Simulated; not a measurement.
# Pb2Re4, PBE with spin-orbit coupling: a self-consistent calculation at fixed positions

Program: an electronic-structure code (development build), plane waves with its own PAW datasets. The cell is a known structure type with other elements put in, at an estimated volume. It was generated, and needn't be a real material.

## Input

Lengths are in Å, energies in eV and positions fractional. Keys for the starting density, mixing and convergence are left out.

```yaml
crystal:
  lattice:
    - [0.0, 3.794832, 3.794832]
    - [3.794832, 0.0, 3.794832]
    - [3.794832, 3.794832, 0.0]
  atoms:
    - { symbol: Pb, position: [0.0, 0.0, 0.0] }
    - { symbol: Pb, position: [0.25, 0.25, 0.25] }
    - { symbol: Re, position: [0.625, 0.625, 0.625], spin: 2, spin_axis: [0.70711, 0.70711, 0.0] }
    - { symbol: Re, position: [0.125, 0.625, 0.625], spin: 2, spin_axis: [0.70711, 0.70711, 0.0] }
    - { symbol: Re, position: [0.625, 0.625, 0.125], spin: 2, spin_axis: [0.70711, 0.70711, 0.0] }
    - { symbol: Re, position: [0.625, 0.125, 0.625], spin: 2, spin_axis: [0.70711, 0.70711, 0.0] }
kpoints:
  mp_grid: { grid: [4, 4, 4], shift: [0.0, 0.0, 0.0] }
magnetization:
  noncollinear: true
  spin_orbit: true
scf:
  occupations: { method: gaussian, width: 0.1578 }
hamiltonian:
  pseudopotentials: { kind: paw_fr }
  xc: pbe
basis:
  ecutwfc: 420
```

## Result

- Free energy: -67464.4423 eV per cell, -11244.0737 eV per atom (its zero depends on the PAW datasets)
- Energy extrapolated to zero smearing: -67464.4078 eV per cell
- Valence electrons: 88
- k-points at the start of the run: 18
- Spin: spinor wavefunctions, with every site's spin moment under 0.01 μB

Electrons near each atom are the smooth valence density's integral over a sphere (radii in Å: Pb 1.40, Re 1.40). The spheres may overlap, only waves up to 11 Å⁻¹ are summed, and the values aren't ionic charges.

| Atom | Electrons |
|---|---|
| Pb 1 | 12.15 |
| Pb 2 | 12.15 |
| Re 3 | 13.77 |
| Re 4 | 13.77 |
| Re 5 | 13.77 |
| Re 6 | 13.77 |

Long-wave Fourier components of the smooth valence density, as its integral over the cell times exp(-iG·r), in electrons:

| h k l | d, Å | Re | Im |
|---|---|---|---|
| 0 0 1 | 4.382 | -5.60 | 5.60 |
| 0 1 0 | 4.382 | -5.60 | 5.60 |
| 1 0 0 | 4.382 | -5.60 | 5.60 |
| 1 1 1 | 4.382 | -5.60 | -5.60 |
| 1 2 1 | 2.683 | 13.3 | 0.00 |
| 2 1 1 | 2.683 | 13.3 | 0.00 |
| 0 1 -1 | 2.683 | 13.3 | 0.00 |
| 1 0 -1 | 2.683 | 13.3 | 0.00 |
| 1 1 2 | 2.683 | 13.3 | 0.00 |
| 1 -1 0 | 2.683 | 13.3 | 0.00 |
| 0 1 2 | 2.288 | 13.4 | 13.4 |
| 0 2 1 | 2.288 | 13.4 | 13.4 |
| 1 0 2 | 2.288 | 13.4 | 13.4 |
| 1 1 -1 | 2.288 | 13.4 | -13.4 |

This state isn't known to be the ground state.
